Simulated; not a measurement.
# Rb2C2O5, PBE0: a self-consistent calculation at fixed positions

Program: an electronic-structure code (development build), plane waves with its own PAW datasets. The cell is a known structure type with other elements put in, then strained and with its atoms displaced. It was generated, and needn't be a real material.

## Input

Lengths are in Å, energies in eV and positions fractional. Keys for the starting density, mixing and convergence are left out.

```yaml
crystal:
  lattice:
    - [-0.019736, 3.708283, -0.118287]
    - [5.593667, -1.883395, 0.090352]
    - [1.19502, 0.20639, -6.806973]
  atoms:
    - { symbol: Rb, position: [0.597044, 0.19576, 0.159322] }
    - { symbol: Rb, position: [0.398076, 0.803537, 0.840773] }
    - { symbol: C, position: [0.874083, 0.709791, 0.409457] }
    - { symbol: C, position: [0.156363, 0.291082, 0.585161] }
    - { symbol: O, position: [0.665341, 0.358489, 0.519366] }
    - { symbol: O, position: [0.330114, 0.644138, 0.476927] }
    - { symbol: O, position: [0.990646, 0.995991, 0.498945] }
    - { symbol: O, position: [0.862804, 0.752542, 0.161436] }
    - { symbol: O, position: [0.133431, 0.24934, 0.838598] }
kpoints:
  mp_grid: { grid: [4, 2, 2], shift: [0, 0, 0] }
magnetization:
  spin_polarized: false
scf:
  occupations: { method: fermi_dirac, width: 0.0243 }
hamiltonian:
  pseudopotentials: { kind: paw }
  xc: pbe0
basis:
  ecutwfc: 420
```

## Result

The hybrid ran on the mesh above. Its free energy and density were then corrected to a 5×3×3 mesh, by adding the change that a PBE run showed between the two meshes.

- Free energy: -9860.0005 eV per cell, -1095.5556 eV per atom (its zero depends on the PAW datasets)
- Valence electrons: 56
- k-points at the start of the run: 12
- Spin: not polarised

Electrons near each atom are the smooth valence density's integral over a sphere (radii in Å: Rb 1.40, C 1.06, O 0.95). The spheres may overlap, only waves up to 11 Å⁻¹ are summed, and the values aren't ionic charges.

| Atom | Electrons |
|---|---|
| Rb 1 | 7.48 |
| Rb 2 | 7.48 |
| C 3 | 3.09 |
| C 4 | 3.08 |
| O 5 | 5.38 |
| O 6 | 5.37 |
| O 7 | 5.46 |
| O 8 | 5.48 |
| O 9 | 5.46 |

Long-wave Fourier components of the smooth valence density, as its integral over the cell times exp(-iG·r), in electrons:

| h k l | d, Å | Re | Im |
|---|---|---|---|
| 0 0 1 | 6.803 | -8.56 | -0.26 |
| 0 1 0 | 5.504 | 1.85 | 0.21 |
| 0 1 1 | 4.681 | 8.04 | -0.16 |
| 0 1 -1 | 3.966 | 0.63 | -0.09 |
| 1 -1 0 | 3.532 | 3.07 | -0.14 |
| 1 0 0 | 3.487 | 1.28 | -0.10 |
| 0 0 2 | 3.402 | 7.27 | 0.34 |
| 1 0 1 | 3.256 | 8.06 | -0.05 |
| 1 -1 1 | 3.143 | -13.5 | 0.10 |
| 0 1 2 | 3.139 | -6.89 | -0.12 |
| 1 -1 -1 | 3.127 | 6.45 | 0.09 |
| 1 0 -1 | 2.970 | -13.0 | 0.03 |
| 0 2 0 | 2.752 | -14.6 | 0.34 |
| 0 2 1 | 2.715 | -13.0 | -0.21 |

This state isn't known to be the ground state.
